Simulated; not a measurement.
# Si2NdTl2, BLYP +U: a self-consistent calculation at fixed positions

Program: an electronic-structure code (development build), plane waves with its own PAW datasets. The cell is a known structure type with other elements put in, then strained and with its atoms displaced. It was generated, and needn't be a real material.

## Input

Lengths are in Å, energies in eV and positions fractional. Keys for the starting density, mixing and convergence are left out.

```yaml
crystal:
  lattice:
    - [0.028003, 4.552678, 0.0377]
    - [4.648831, 0.028003, -0.016254]
    - [2.358755, 2.243168, -5.66799]
  atoms:
    - { symbol: Si, position: [0.414758, 0.391874, 0.289843] }
    - { symbol: Si, position: [0.628013, 0.672752, 0.767151] }
    - { symbol: Nd, position: [0.049375, 0.020097, 0.018623] }
    - { symbol: Tl, position: [0.734513, 0.276966, 0.538504] }
    - { symbol: Tl, position: [0.285322, 0.717986, 0.523595] }
kpoints:
  mp_grid: { grid: [4, 4, 3], shift: [0.0, 0.0, 0.5] }
magnetization:
  spin_polarized: false
scf:
  occupations: { method: cold, width: 0.0278 }
hamiltonian:
  pseudopotentials: { kind: paw }
  xc: blyp
  hubbard:
    projectors: all-electron-ortho-atomic
    sites: [{ species: Nd, l: f, u_eff: 3.49 }]
basis:
  ecutwfc: 420
```

## Result

- Free energy: -31567.6468 eV per cell, -6313.5294 eV per atom (its zero depends on the PAW datasets)
- Energy extrapolated to zero smearing: -31567.6467 eV per cell
- Valence electrons: 48
- k-points at the start of the run: 26
- Spin: not polarised

Electrons near each atom are the smooth valence density's integral over a sphere (radii in Å: Si 1.40, Nd 1.40, Tl 1.40). The spheres may overlap, only waves up to 11 Å⁻¹ are summed, and the values aren't ionic charges.

| Atom | Electrons |
|---|---|
| Si 1 | 3.38 |
| Si 2 | 3.31 |
| Nd 3 | 11.54 |
| Tl 4 | 11.62 |
| Tl 5 | 11.62 |

Eigenvalues of the Hubbard occupation matrices (for one spin):

- Nd 3 4f: 0.00 0.00 0.01 0.01 0.01 0.87 0.98

Long-wave Fourier components of the smooth valence density, as its integral over the cell times exp(-iG·r), in electrons:

| h k l | d, Å | Re | Im |
|---|---|---|---|
| 0 0 1 | 5.678 | -10.4 | 2.93 |
| 0 1 1 | 4.313 | 10.2 | -1.79 |
| 0 1 0 | 4.291 | 3.01 | -0.65 |
| 1 0 0 | 4.250 | 2.43 | -2.20 |
| 1 0 1 | 4.201 | 7.95 | -3.56 |
| 1 1 1 | 3.272 | -6.07 | -1.59 |
| 1 -1 0 | 3.233 | -4.36 | -0.05 |
| 0 1 2 | 2.946 | 3.92 | -1.73 |
| 1 0 -1 | 2.935 | 10.4 | -0.82 |
| 0 1 -1 | 2.925 | 9.92 | 0.30 |
| 1 0 2 | 2.887 | 6.14 | -3.70 |
| 1 1 0 | 2.844 | 18.7 | -3.25 |
| 0 0 2 | 2.839 | 16.2 | -5.68 |
| 1 -1 -1 | 2.830 | 18.3 | 1.05 |

This state isn't known to be the ground state.
